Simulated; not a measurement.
# YbIn5Co, PBE: a self-consistent calculation at fixed positions

Program: an electronic-structure code (development build), plane waves with its own PAW datasets. The cell is strained, with displaced atoms. It was generated, and needn't be a real material.

## Input

Lengths are in Å, energies in eV and positions fractional. Keys for the starting density, mixing and convergence are left out.

```yaml
crystal:
  lattice:
    - [4.469969, 0.1026, 0.010769]
    - [0.1026, 4.481157, 0.001496]
    - [0.017557, 0.002439, 7.236466]
  atoms:
    - { symbol: Yb, position: [0.038476, 0.964107, 0.986425] }
    - { symbol: In, position: [0.487056, 0.465511, 0.002772] }
    - { symbol: In, position: [0.463327, 0.02515, 0.290781] }
    - { symbol: In, position: [0.9874, 0.38501, 0.285787] }
    - { symbol: In, position: [0.426584, 0.075862, 0.693775] }
    - { symbol: In, position: [0.982125, 0.488742, 0.661716] }
    - { symbol: Co, position: [0.0007, 0.984694, 0.504527] }
kpoints:
  mp_grid: { grid: [4, 4, 3], shift: [0.5, 0.0, 0.5] }
magnetization:
  spin_polarized: true
scf:
  occupations: { method: fermi_dirac }
hamiltonian:
  pseudopotentials: { kind: paw }
  xc: pbe
basis:
  ecutwfc: 420
```

## Result

- Free energy: -46909.1682 eV per cell, -6701.3097 eV per atom (its zero depends on the PAW datasets)
- Energy extrapolated to zero smearing: -46909.0974 eV per cell
- Valence electrons: 106
- k-points at the start of the run: 24
- Spin: collinear, with every site's spin moment under 0.01 μB

Electrons near each atom are the smooth valence density's integral over a sphere (radii in Å: Yb 1.40, In 1.40, Co 1.39). The spheres may overlap, only waves up to 11 Å⁻¹ are summed, and the values aren't ionic charges.

| Atom | Electrons |
|---|---|
| Yb 1 | 22.23 |
| In 2 | 11.63 |
| In 3 | 11.70 |
| In 4 | 11.77 |
| In 5 | 11.72 |
| In 6 | 11.71 |
| Co 7 | 16.96 |

Long-wave Fourier components of the smooth valence density, as its integral over the cell times exp(-iG·r), in electrons:

| h k l | d, Å | Re | Im |
|---|---|---|---|
| 0 0 1 | 7.236 | 1.94 | 0.36 |
| 0 1 0 | 4.478 | 25.6 | -9.58 |
| 1 0 0 | 4.466 | 25.3 | -10.4 |
| 1 0 1 | 3.809 | -4.91 | -2.05 |
| 0 1 1 | 3.808 | -6.81 | 4.23 |
| 0 1 -1 | 3.807 | -0.41 | 4.34 |
| 1 0 -1 | 3.793 | -8.85 | -5.77 |
| 0 0 2 | 3.618 | 14.4 | -3.44 |
| 1 1 0 | 3.237 | 8.31 | -4.54 |
| 1 -1 0 | 3.092 | 9.63 | -14.7 |
| 1 1 1 | 2.959 | 15.6 | 3.44 |
| 1 1 -1 | 2.951 | 24.9 | 2.15 |
| 1 -1 1 | 2.846 | 25.1 | -1.60 |
| 1 -1 -1 | 2.840 | 9.28 | -8.37 |

This state isn't known to be the ground state.
